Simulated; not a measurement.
# Rb3Cl6Sc, r2SCAN: a self-consistent calculation at fixed positions

Program: an electronic-structure code (development build), plane waves with its own PAW datasets. The cell is disordered. It was generated, and needn't be a real material.

## Input

Lengths are in Å, energies in eV and positions fractional. Keys for the starting density, mixing and convergence are left out.

```yaml
crystal:
  lattice:
    - [6.938395, -0.742985, -0.133721]
    - [-0.028703, 6.699432, -0.318035]
    - [1.481562, 0.386333, 6.995528]
  atoms:
    - { symbol: Rb, position: [0.552275, 0.257968, 0.723599] }
    - { symbol: Rb, position: [0.897401, 0.603886, 0.053307] }
    - { symbol: Rb, position: [0.142108, 0.529157, 0.513775] }
    - { symbol: Cl, position: [0.72742, 0.756798, 0.672606] }
    - { symbol: Cl, position: [0.421192, 0.518913, 0.100687] }
    - { symbol: Cl, position: [0.118609, 0.984333, 0.680972] }
    - { symbol: Cl, position: [0.891091, 0.124131, 0.952123] }
    - { symbol: Cl, position: [0.370728, 0.746839, 0.835972] }
    - { symbol: Cl, position: [0.551613, 0.944569, 0.082845] }
    - { symbol: Sc, position: [0.915992, 0.046453, 0.356268] }
kpoints:
  mp_grid: { grid: [3, 3, 3], shift: [0.5, 0.0, 0.0] }
magnetization:
  spin_polarized: false
scf:
  occupations: { method: fermi_dirac }
  lower_state_search: "off"
hamiltonian:
  pseudopotentials: { kind: paw }
  xc: r2scan
basis:
  ecutwfc: 500
```

## Result

- Free energy: -18483.9676 eV per cell, -1848.3968 eV per atom (its zero depends on the PAW datasets)
- Energy extrapolated to zero smearing: -18483.8029 eV per cell
- Valence electrons: 80
- k-points at the start of the run: 14
- Spin: not polarised

Electrons near each atom are the smooth valence density's integral over a sphere (radii in Å: Rb 1.40, Cl 1.28, Sc 1.40). The spheres may overlap, only waves up to 11 Å⁻¹ are summed, and the values aren't ionic charges.

| Atom | Electrons |
|---|---|
| Rb 1 | 7.45 |
| Rb 2 | 7.45 |
| Rb 3 | 7.46 |
| Cl 4 | 6.21 |
| Cl 5 | 6.19 |
| Cl 6 | 6.18 |
| Cl 7 | 6.20 |
| Cl 8 | 6.20 |
| Cl 9 | 6.15 |
| Sc 10 | 9.14 |

Long-wave Fourier components of the smooth valence density, as its integral over the cell times exp(-iG·r), in electrons:

| h k l | d, Å | Re | Im |
|---|---|---|---|
| 0 0 1 | 7.040 | 6.77 | 9.81 |
| 1 0 0 | 6.820 | 4.30 | 6.09 |
| 0 1 0 | 6.664 | 5.84 | 7.34 |
| 1 0 1 | 5.419 | -7.39 | -1.00 |
| 1 -1 0 | 5.060 | 3.33 | 10.8 |
| 0 1 1 | 4.907 | -4.27 | 4.83 |
| 0 1 -1 | 4.775 | -0.10 | 1.82 |
| 1 1 0 | 4.519 | 8.78 | 7.04 |
| 1 0 -1 | 4.504 | -13.1 | 10.9 |
| 1 -1 1 | 4.353 | 4.00 | -0.38 |
| 1 1 1 | 4.070 | 1.86 | -4.62 |
| 1 -1 -1 | 3.901 | -13.8 | 2.51 |
| 1 1 -1 | 3.582 | -3.75 | -6.38 |
| 0 0 2 | 3.520 | 2.44 | -7.52 |

This state isn't known to be the ground state.
